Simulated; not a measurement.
# BrI2NLi6, B3LYP5: a self-consistent calculation at fixed positions

Program: an electronic-structure code (development build), plane waves with its own PAW datasets. The cell matches entry 4004106 of the Crystallography Open Database, at 0.987 times its volume per atom.

## Input

Lengths are in Å, energies in eV and positions fractional. Keys for the starting density, mixing and convergence are left out.

```yaml
crystal:
  lattice:
    - [0.0, 4.610659, 4.610659]
    - [4.610659, 0.0, 4.610659]
    - [4.610659, 4.610659, 0.0]
  atoms:
    - { symbol: Br, position: [0.0, 0.0, 0.0] }
    - { symbol: I, position: [0.75, 0.75, 0.75] }
    - { symbol: I, position: [0.25, 0.25, 0.25] }
    - { symbol: "N", position: [0.5, 0.5, 0.5] }
    - { symbol: Li, position: [0.6834, 0.3166, 0.6834] }
    - { symbol: Li, position: [0.6834, 0.3166, 0.3166] }
    - { symbol: Li, position: [0.3166, 0.6834, 0.3166] }
    - { symbol: Li, position: [0.3166, 0.6834, 0.6834] }
    - { symbol: Li, position: [0.6834, 0.6834, 0.3166] }
    - { symbol: Li, position: [0.3166, 0.3166, 0.6834] }
kpoints:
  mp_grid: { grid: [2, 2, 2], shift: [0, 0, 0] }
magnetization:
  spin_polarized: false
scf:
  occupations: { method: fermi_dirac }
hamiltonian:
  pseudopotentials: { kind: paw }
  xc: b3lyp5
basis:
  ecutwfc: 420
```

## Result

The hybrid ran on the mesh above. Its free energy and density were then corrected to a 4×4×4 mesh, by adding the change that a BLYP run showed between the two meshes.

- Free energy: -19459.7903 eV per cell, -1945.9790 eV per atom (its zero depends on the PAW datasets)
- Valence electrons: 64
- k-points at the start of the run: 3
- Spin: not polarised

Electrons near each atom are the smooth valence density's integral over a sphere (radii in Å: Br 1.40, I 1.40, N 1.02, Li 1.40). The spheres may overlap, only waves up to 11 Å⁻¹ are summed, and the values aren't ionic charges.

| Atom | Electrons |
|---|---|
| Br 1 | 6.15 |
| I 2 | 15.15 |
| I 3 | 15.15 |
| N 4 | 5.21 |
| Li 5 | 3.51 |
| Li 6 | 3.51 |
| Li 7 | 3.51 |
| Li 8 | 3.51 |
| Li 9 | 3.51 |
| Li 10 | 3.51 |

Long-wave Fourier components of the smooth valence density, as its integral over the cell times exp(-iG·r), in electrons:

| h k l | d, Å | Re | Im |
|---|---|---|---|
| 0 0 1 | 5.324 | -5.34 | 0.00 |
| 0 1 0 | 5.324 | -5.34 | 0.00 |
| 1 0 0 | 5.324 | -5.34 | 0.00 |
| 1 1 1 | 5.324 | -5.34 | 0.00 |
| 0 1 1 | 4.611 | -11.1 | 0.00 |
| 1 0 1 | 4.611 | -11.1 | 0.00 |
| 1 1 0 | 4.611 | -11.1 | 0.00 |
| 0 1 -1 | 3.260 | 28.0 | 0.00 |
| 1 0 -1 | 3.260 | 28.0 | 0.00 |
| 1 1 2 | 3.260 | 28.0 | 0.00 |
| 1 2 1 | 3.260 | 28.0 | 0.00 |
| 1 -1 0 | 3.260 | 28.0 | 0.00 |
| 2 1 1 | 3.260 | 28.0 | 0.00 |
| 0 1 2 | 2.780 | -0.60 | 0.00 |

This state isn't known to be the ground state.
